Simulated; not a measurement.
# PbLi3O, r2SCAN: a self-consistent calculation at fixed positions

Program: an electronic-structure code (development build), plane waves with its own PAW datasets. The cell is a known structure type with other elements put in, then strained and with its atoms displaced. It was generated, and needn't be a real material.

## Input

Lengths are in Å, energies in eV and positions fractional. Keys for the starting density, mixing and convergence are left out.

```yaml
crystal:
  lattice:
    - [4.198018, -0.015134, -0.126684]
    - [-0.015134, 4.204413, -0.083583]
    - [-0.126684, -0.083583, 4.184501]
  atoms:
    - { symbol: Pb, position: [0.01136, 0.016113, 0.02217] }
    - { symbol: Li, position: [0.959361, 0.510406, 0.471494] }
    - { symbol: Li, position: [0.518718, 0.961316, 0.471602] }
    - { symbol: Li, position: [0.485171, 0.511017, 0.010357] }
    - { symbol: O, position: [0.499694, 0.513489, 0.556941] }
kpoints:
  mp_grid: { grid: [4, 4, 4], shift: [0.5, 0.5, 0.5] }
magnetization:
  spin_polarized: false
scf:
  occupations: { method: fermi_dirac }
  lower_state_search: "off"
hamiltonian:
  pseudopotentials: { kind: paw }
  xc: r2scan
basis:
  ecutwfc: 500
```

## Result

- Free energy: -13106.8037 eV per cell, -2621.3607 eV per atom (its zero depends on the PAW datasets)
- Energy extrapolated to zero smearing: -13106.7959 eV per cell
- Valence electrons: 29
- k-points at the start of the run: 32
- Spin: not polarised

Electrons near each atom are the smooth valence density's integral over a sphere (radii in Å: Pb 1.40, Li 1.40, O 0.95). The spheres may overlap, only waves up to 11 Å⁻¹ are summed, and the values aren't ionic charges.

| Atom | Electrons |
|---|---|
| Pb 1 | 12.05 |
| Li 2 | 2.98 |
| Li 3 | 3.05 |
| Li 4 | 3.09 |
| O 5 | 5.61 |

Long-wave Fourier components of the smooth valence density, as its integral over the cell times exp(-iG·r), in electrons:

| h k l | d, Å | Re | Im |
|---|---|---|---|
| 0 1 0 | 4.202 | 2.18 | 0.29 |
| 1 0 0 | 4.192 | 2.18 | -0.10 |
| 0 0 1 | 4.176 | 2.56 | -0.40 |
| 1 0 -1 | 3.053 | 10.0 | 1.18 |
| 0 1 -1 | 3.023 | 10.0 | 0.98 |
| 1 -1 0 | 2.981 | 10.3 | 0.99 |
| 1 1 0 | 2.954 | 9.98 | -2.19 |
| 0 1 1 | 2.904 | 9.40 | -3.97 |
| 1 0 1 | 2.873 | 9.50 | -3.78 |
| 1 1 -1 | 2.497 | 7.15 | -1.19 |
| 1 -1 -1 | 2.443 | 6.89 | -0.94 |
| 1 -1 1 | 2.410 | 6.68 | 1.06 |
| 1 1 1 | 2.335 | 6.55 | 0.92 |
| 0 2 0 | 2.101 | 12.1 | -1.19 |

This state isn't known to be the ground state.
